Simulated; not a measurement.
# Dy2Ru2As2O2, r2SCAN +U: a self-consistent calculation at fixed positions

Program: an electronic-structure code (development build), plane waves with its own PAW datasets. The cell matches entry 4329932 of the Crystallography Open Database, at 0.984 times its volume per atom.

## Input

Lengths are in Å, energies in eV and positions fractional. Keys for the starting density, mixing and convergence are left out.

```yaml
crystal:
  lattice:
    - [3.99913804, 0.0, 0.0]
    - [0.0, 3.98678351, 0.0]
    - [0.0, 0.0, 7.96263495]
  atoms:
    - { symbol: Dy, position: [0.25, 0.25, 0.13183], spin: 5.0 }
    - { symbol: Dy, position: [0.75, 0.75, 0.86817], spin: -5.0 }
    - { symbol: Ru, position: [0.75, 0.25, 0.5007], spin: 2.0 }
    - { symbol: Ru, position: [0.25, 0.75, 0.4993], spin: -2.0 }
    - { symbol: As, position: [0.25, 0.25, 0.6682] }
    - { symbol: As, position: [0.75, 0.75, 0.3318] }
    - { symbol: O, position: [0.75, 0.25, 0.991] }
    - { symbol: O, position: [0.25, 0.75, 0.009] }
kpoints:
  mp_grid: { grid: [5, 5, 3], shift: [0.0, 0.0, 0.5] }
magnetization:
  spin_polarized: true
scf:
  occupations: { method: fermi_dirac }
hamiltonian:
  pseudopotentials: { kind: paw }
  xc: r2scan
  hubbard:
    projectors: all-electron-ortho-atomic
    sites: [{ species: Dy, l: f, u_eff: 2.96 }]
total_charge: -1
basis:
  ecutwfc: 500
```

## Result

- Free energy: -43878.3750 eV per cell, -5484.7969 eV per atom (its zero depends on the PAW datasets)
- Energy extrapolated to zero smearing: -43878.3212 eV per cell
- Valence electrons: 115
- k-points at the start of the run: 18
- Spin: collinear
- Total spin moment of the cell: about 0.0 μB

Electrons near each atom are the smooth valence density's integral over a sphere (radii in Å: Dy 1.40, Ru 1.40, As 1.40, O 0.95). The spheres may overlap, only waves up to 11 Å⁻¹ are summed, and the values aren't ionic charges. The spin moments are the program's own, from other spheres that don't overlap.

| Atom | Electrons | Spin moment, μB |
|---|---|---|
| Dy 1 | 17.93 | 4.81 |
| Dy 2 | 17.93 | -4.81 |
| Ru 3 | 15.62 | 0.00 |
| Ru 4 | 15.62 | 0.00 |
| As 5 | 14.73 | 0.00 |
| As 6 | 14.73 | 0.00 |
| O 7 | 5.82 | 0.00 |
| O 8 | 5.82 | 0.00 |

Long-wave Fourier components of the smooth valence density, as its integral over the cell times exp(-iG·r), in electrons:

| h k l | d, Å | Re | Im |
|---|---|---|---|
| 0 0 1 | 7.963 | -7.11 | 0.00 |
| 0 0 2 | 3.981 | 19.4 | 0.00 |
| 1 0 1 | 3.574 | -1.84 | 0.00 |
| 1 0 -1 | 3.574 | 1.84 | 0.00 |
| 0 1 1 | 3.565 | -0.49 | 0.00 |
| 0 1 -1 | 3.565 | 0.49 | 0.00 |
| 1 1 0 | 2.823 | -16.2 | 0.00 |
| 1 -1 0 | 2.823 | 16.2 | 0.00 |
| 1 0 2 | 2.821 | -41.2 | 0.00 |
| 1 0 -2 | 2.821 | 41.2 | 0.00 |
| 0 1 2 | 2.817 | -39.5 | 0.00 |
| 0 1 -2 | 2.817 | 39.5 | 0.00 |
| 1 1 1 | 2.661 | -15.3 | 0.00 |
| 1 1 -1 | 2.661 | -15.3 | 0.00 |

This state isn't known to be the ground state. An open f shell has many self-consistent states, and a run often ends in a higher one.
